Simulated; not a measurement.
# O7Zn2V2, a composed functional: a self-consistent calculation at fixed positions

Program: an electronic-structure code (development build), plane waves with its own PAW datasets. The cell is strained, with displaced atoms. It was generated, and needn't be a real material.

## Input

Lengths are in Å, energies in eV and positions fractional. Keys for the starting density, mixing and convergence are left out.

```yaml
crystal:
  lattice:
    - [3.47717775, 4.32263188, 0.00600773]
    - [3.50491056, -4.34541252, 0.02804219]
    - [1.56569707, 0.00729209, -4.91407638]
  atoms:
    - { symbol: O, position: [0.41251436, 0.41131949, 0.78835102] }
    - { symbol: O, position: [0.58523883, 0.58722223, 0.2047957] }
    - { symbol: O, position: [0.36820859, 0.06261113, 0.29094517] }
    - { symbol: O, position: [0.94379724, 0.63921967, 0.7100789] }
    - { symbol: O, position: [0.62959623, 0.93380003, 0.71559166] }
    - { symbol: O, position: [0.06400256, 0.36626355, 0.28888986] }
    - { symbol: Zn, position: [0.31740315, 0.67992403, 0.50341569] }
    - { symbol: Zn, position: [0.68320368, 0.31362321, 0.49872628] }
    - { symbol: V, position: [0.21724491, 0.21674637, 0.09004575] }
    - { symbol: V, position: [0.78512802, 0.78198729, 0.90195525] }
    - { symbol: O, position: [0.99799304, 0.00361343, 0.00285152] }
kpoints:
  mp_grid: { grid: [4, 4, 4], shift: [0.5, 0.0, 0.5] }
magnetization:
  spin_polarized: false
scf:
  occupations: { method: fermi_dirac, width: 0.0237 }
  lower_state_search: "off"
hamiltonian:
  pseudopotentials: { kind: paw }
  xc: { exchange: { rpw86: 0.25, slater: 0.75 }, correlation: pbe }
basis:
  ecutwfc: 420
```

## Result

- Free energy: -16095.0523 eV per cell, -1463.1866 eV per atom (its zero depends on the PAW datasets)
- Energy extrapolated to zero smearing: -16095.0523 eV per cell
- Valence electrons: 92
- k-points at the start of the run: 32
- Spin: not polarised

Electrons near each atom are the smooth valence density's integral over a sphere (radii in Å: O 0.95, Zn 1.40, V 1.40). The spheres may overlap, only waves up to 11 Å⁻¹ are summed, and the values aren't ionic charges.

| Atom | Electrons |
|---|---|
| O 1 | 5.67 |
| O 2 | 5.64 |
| O 3 | 5.65 |
| O 4 | 5.72 |
| O 5 | 5.69 |
| O 6 | 5.68 |
| Zn 7 | 11.10 |
| Zn 8 | 11.05 |
| V 9 | 15.03 |
| V 10 | 15.11 |
| O 11 | 5.79 |

Long-wave Fourier components of the smooth valence density, as the integral over the cell of the density times exp(-iG·r), in electrons:

| h k l | d, Å | Re | Im |
|---|---|---|---|
| 0 1 0 | 5.302 | -4.98 | -0.08 |
| 1 0 0 | 5.263 | -5.10 | -0.33 |
| 0 0 1 | 4.922 | 0.25 | 0.55 |
| 1 -1 0 | 4.334 | 15.8 | 0.32 |
| 0 1 1 | 4.122 | -3.83 | -0.10 |
| 1 0 1 | 4.120 | -2.88 | 0.08 |
| 1 1 0 | 3.331 | -6.43 | 0.57 |
| 1 -1 1 | 3.261 | 34.3 | 0.18 |
| 0 1 -1 | 3.247 | 27.3 | -0.08 |
| 1 1 1 | 3.246 | -40.3 | -0.85 |
| 1 -1 -1 | 3.244 | 34.2 | -0.27 |
| 1 0 -1 | 3.230 | 26.3 | 0.07 |
| 1 -2 0 | 2.658 | 11.4 | -0.46 |
| 0 2 0 | 2.651 | -12.0 | -0.51 |

This state isn't known to be the ground state.
